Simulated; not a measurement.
# C4K2Au2, r2SCAN: a self-consistent calculation at fixed positions

Program: an electronic-structure code (development build), plane waves with its own PAW datasets. The cell is a known structure type with other elements put in, then strained and with its atoms displaced. It was generated, and needn't be a real material.

## Input

Lengths are in Å, energies in eV and positions fractional. Keys for the starting density, mixing and convergence are left out.

```yaml
crystal:
  lattice:
    - [4.988676, 0.124143, 0.077083]
    - [0.124143, 4.995975, -0.049542]
    - [0.119441, -0.076766, 7.824355]
  atoms:
    - { symbol: C, position: [0.122894, 0.492299, 0.499278] }
    - { symbol: C, position: [0.507339, 0.125173, 0.999143] }
    - { symbol: C, position: [0.874743, 0.496493, 0.496933] }
    - { symbol: C, position: [0.505599, 0.875496, 0.004313] }
    - { symbol: K, position: [0.005767, 0.000615, 0.250108] }
    - { symbol: K, position: [0.995073, 0.001715, 0.753614] }
    - { symbol: Au, position: [0.496828, 0.4986, 0.998223] }
    - { symbol: Au, position: [0.502956, 0.496336, 0.505157] }
kpoints:
  mp_grid: { grid: [4, 4, 3], shift: [0.5, 0.0, 0.0] }
magnetization:
  spin_polarized: false
scf:
  occupations: { method: fermi_dirac, width: 0.0167 }
  lower_state_search: "off"
hamiltonian:
  pseudopotentials: { kind: paw }
  xc: r2scan
basis:
  ecutwfc: 500
```

## Result

- Free energy: -30416.9449 eV per cell, -3802.1181 eV per atom (its zero depends on the PAW datasets)
- Energy extrapolated to zero smearing: -30416.9449 eV per cell
- Valence electrons: 72
- k-points at the start of the run: 24
- Spin: not polarised

Electrons near each atom are the smooth valence density's integral over a sphere (radii in Å: C 1.06, K 1.40, Au 1.40). The spheres may overlap, only waves up to 11 Å⁻¹ are summed, and the values aren't ionic charges.

| Atom | Electrons |
|---|---|
| C 1 | 4.47 |
| C 2 | 4.49 |
| C 3 | 4.53 |
| C 4 | 4.46 |
| K 5 | 7.80 |
| K 6 | 7.80 |
| Au 7 | 18.40 |
| Au 8 | 18.39 |

Long-wave Fourier components of the smooth valence density, as the integral over the cell of the density times exp(-iG·r), in electrons:

| h k l | d, Å | Re | Im |
|---|---|---|---|
| 0 0 1 | 7.820 | 0.18 | 0.59 |
| 0 1 0 | 4.990 | -19.7 | -0.85 |
| 1 0 0 | 4.982 | -19.7 | 0.25 |
| 1 0 1 | 4.263 | -11.0 | -0.97 |
| 0 1 -1 | 4.247 | 10.7 | 1.04 |
| 0 1 1 | 4.168 | 10.8 | -0.20 |
| 1 0 -1 | 4.143 | -9.99 | 0.28 |
| 0 0 2 | 3.910 | 27.7 | -0.30 |
| 1 1 0 | 3.618 | 30.6 | 0.33 |
| 1 -1 0 | 3.441 | 29.7 | -0.10 |
| 1 1 1 | 3.293 | -0.21 | 1.26 |
| 1 1 -1 | 3.274 | 0.62 | -0.01 |
| 1 -1 1 | 3.192 | -0.26 | 1.30 |
| 1 0 2 | 3.124 | -36.0 | 1.17 |

This state isn't known to be the ground state.
